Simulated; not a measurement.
# SSr, PBE: a self-consistent calculation at fixed positions

Program: an electronic-structure code (development build), plane waves with its own PAW datasets. The cell is strained, with displaced atoms. It was generated, and needn't be a real material.

## Input

Lengths are in Å, energies in eV and positions fractional. Keys for the starting density, mixing and convergence are left out.

```yaml
crystal:
  lattice:
    - [0.001228, 2.942843, 2.944613]
    - [2.942134, -0.000324, 2.946165]
    - [2.937969, 2.94023, 0.003841]
  atoms:
    - { symbol: S, position: [0.00937, 0.919437, 0.017496] }
    - { symbol: Sr, position: [0.566754, 0.524085, 0.462218] }
kpoints:
  mp_grid: { grid: [5, 5, 5], shift: [0.0, 0.0, 0.0] }
magnetization:
  spin_polarized: false
scf:
  occupations: { method: fermi_dirac }
  lower_state_search: "off"
hamiltonian:
  pseudopotentials: { kind: paw }
  xc: pbe
basis:
  ecutwfc: 420
```

## Result

- Free energy: -4449.9336 eV per cell, -2224.9668 eV per atom (its zero depends on the PAW datasets)
- Energy extrapolated to zero smearing: -4449.9336 eV per cell
- Valence electrons: 16
- k-points at the start of the run: 63
- Spin: not polarised

Electrons near each atom are the smooth valence density's integral over a sphere (radii in Å: S 1.32, Sr 1.40). The spheres may overlap, only waves up to 11 Å⁻¹ are summed, and the values aren't ionic charges.

| Atom | Electrons |
|---|---|
| S 1 | 5.48 |
| Sr 2 | 8.19 |

Long-wave Fourier components of the smooth valence density, as the integral over the cell of the density times exp(-iG·r), in electrons:

| h k l | d, Å | Re | Im |
|---|---|---|---|
| 0 1 0 | 3.399 | -2.39 | 2.43 |
| 1 1 1 | 3.398 | -1.93 | 2.86 |
| 1 0 0 | 3.397 | -1.57 | 1.98 |
| 0 0 1 | 3.393 | -1.90 | -1.62 |
| 1 1 0 | 2.943 | 6.19 | -1.24 |
| 1 0 1 | 2.942 | 7.11 | -1.27 |
| 0 1 1 | 2.939 | 6.99 | 1.43 |
| 1 2 1 | 2.082 | 2.86 | -0.46 |
| 2 1 1 | 2.082 | 2.75 | -1.45 |
| 1 -1 0 | 2.080 | 3.25 | -1.18 |
| 0 1 -1 | 2.080 | 3.09 | -0.40 |
| 1 1 2 | 2.078 | 3.44 | -0.03 |
| 1 0 -1 | 2.078 | 2.92 | -1.47 |
| 2 2 1 | 1.776 | -0.85 | 1.55 |

This state isn't known to be the ground state.
